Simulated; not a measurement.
# YB2Co2, PBE: a self-consistent calculation at fixed positions

Program: an electronic-structure code (development build), plane waves with its own PAW datasets. The cell is a known structure type with other elements put in, then strained and with its atoms displaced. It was generated, and needn't be a real material.

## Input

Lengths are in Å, energies in eV and positions fractional. Keys for the starting density, mixing and convergence are left out.

```yaml
crystal:
  lattice:
    - [-0.003402, 3.474974, -0.009033]
    - [3.482672, -0.003402, -0.008462]
    - [1.750931, 1.747845, -4.647107]
  atoms:
    - { symbol: "Y", position: [0.997345, 0.0012, 0.002956] }
    - { symbol: B, position: [0.377398, 0.370774, 0.246836] }
    - { symbol: B, position: [0.628036, 0.627342, 0.747937] }
    - { symbol: Co, position: [0.752125, 0.250205, 0.49652] }
    - { symbol: Co, position: [0.25011, 0.75358, 0.512122] }
kpoints:
  mp_grid: { grid: [6, 6, 4], shift: [0.5, 0.5, 0.5] }
magnetization:
  spin_polarized: false
scf:
  occupations: { method: fermi_dirac, width: 0.0306 }
  lower_state_search: "off"
hamiltonian:
  pseudopotentials: { kind: paw }
  xc: pbe
basis:
  ecutwfc: 420
```

## Result

- Free energy: -14415.2596 eV per cell, -2883.0519 eV per atom (its zero depends on the PAW datasets)
- Energy extrapolated to zero smearing: -14415.2540 eV per cell
- Valence electrons: 51
- k-points at the start of the run: 72
- Spin: not polarised

Electrons near each atom are the smooth valence density's integral over a sphere (radii in Å: Y 1.40, B 1.15, Co 1.39). The spheres may overlap, only waves up to 11 Å⁻¹ are summed, and the values aren't ionic charges.

| Atom | Electrons |
|---|---|
| Y 1 | 9.04 |
| B 2 | 2.91 |
| B 3 | 2.97 |
| Co 4 | 17.43 |
| Co 5 | 17.43 |

Long-wave Fourier components of the smooth valence density, as its integral over the cell times exp(-iG·r), in electrons:

| h k l | d, Å | Re | Im |
|---|---|---|---|
| 0 0 1 | 4.638 | -21.9 | 0.66 |
| 0 1 1 | 3.266 | 1.96 | -0.15 |
| 1 0 1 | 3.260 | 4.72 | -0.05 |
| 0 1 0 | 3.255 | 3.91 | -0.06 |
| 1 0 0 | 3.249 | 3.76 | 0.14 |
| 1 -1 0 | 2.462 | -16.4 | -0.06 |
| 1 1 1 | 2.457 | -16.4 | 1.01 |
| 0 0 2 | 2.319 | 23.2 | -1.36 |
| 0 1 2 | 2.318 | 7.15 | -0.28 |
| 1 0 2 | 2.316 | 2.87 | 0.06 |
| 0 1 -1 | 2.307 | 5.65 | 0.04 |
| 1 0 -1 | 2.304 | 3.60 | 0.07 |
| 1 1 2 | 2.178 | 23.6 | -1.58 |
| 1 -1 1 | 2.175 | 23.7 | -0.43 |

This state isn't known to be the ground state.
